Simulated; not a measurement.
# Tl2Na2, HSE06 with spin-orbit coupling: a self-consistent calculation at fixed positions

Program: an electronic-structure code (development build), plane waves with its own PAW datasets. The cell is strained, with displaced atoms. It was generated, and needn't be a real material.

## Input

Lengths are in Å, energies in eV and positions fractional. Keys for the starting density, mixing and convergence are left out.

```yaml
crystal:
  lattice:
    - [0.047541, 3.725723, 3.712484]
    - [3.776327, -0.010506, 3.770531]
    - [3.773982, 3.781425, -0.008161]
  atoms:
    - { symbol: Tl, position: [0.554037, 0.45401, 0.402602] }
    - { symbol: Tl, position: [0.720618, 0.799329, 0.715862] }
    - { symbol: Na, position: [0.059778, 0.024852, 0.03772] }
    - { symbol: Na, position: [0.197026, 0.32898, 0.210154] }
kpoints:
  mp_grid: { grid: [3, 3, 3], shift: [0, 0, 0] }
magnetization:
  noncollinear: true
  spin_orbit: true
scf:
  occupations: { method: fermi_dirac }
hamiltonian:
  pseudopotentials: { kind: paw_fr }
  xc: hse06
basis:
  ecutwfc: 420
```

## Result

The hybrid ran on the mesh above. Its free energy and density were then corrected to a 4×4×4 mesh, by adding the change that a PBE run showed between the two meshes.

- Free energy: -25886.7082 eV per cell, -6471.6770 eV per atom (its zero depends on the PAW datasets)
- Valence electrons: 44
- k-points at the start of the run: 14
- Spin: spinor wavefunctions, with every site's spin moment under 0.01 μB

Electrons near each atom are the smooth valence density's integral over a sphere (radii in Å: Tl 1.40, Na 1.40). The spheres may overlap, only waves up to 11 Å⁻¹ are summed, and the values aren't ionic charges.

| Atom | Electrons |
|---|---|
| Tl 1 | 11.38 |
| Tl 2 | 11.35 |
| Na 3 | 8.35 |
| Na 4 | 8.32 |

Long-wave Fourier components of the smooth valence density, as its integral over the cell times exp(-iG·r), in electrons:

| h k l | d, Å | Re | Im |
|---|---|---|---|
| 0 1 0 | 4.359 | -2.38 | -1.44 |
| 0 0 1 | 4.356 | -0.63 | -5.25 |
| 1 1 1 | 4.343 | -2.40 | -12.2 |
| 1 0 0 | 4.270 | -1.12 | 2.49 |
| 1 0 1 | 3.758 | 0.24 | -9.12 |
| 0 1 1 | 3.751 | -3.52 | 6.48 |
| 1 1 0 | 3.745 | -0.83 | -1.86 |
| 0 1 -1 | 2.677 | 21.8 | -8.70 |
| 1 1 2 | 2.671 | 17.3 | 4.05 |
| 1 2 1 | 2.668 | 19.4 | -4.38 |
| 1 -1 0 | 2.639 | 20.2 | 2.61 |
| 1 0 -1 | 2.632 | 21.7 | -5.28 |
| 2 1 1 | 2.630 | 19.7 | -0.29 |
| 1 0 2 | 2.281 | -0.73 | -8.01 |

This state isn't known to be the ground state.
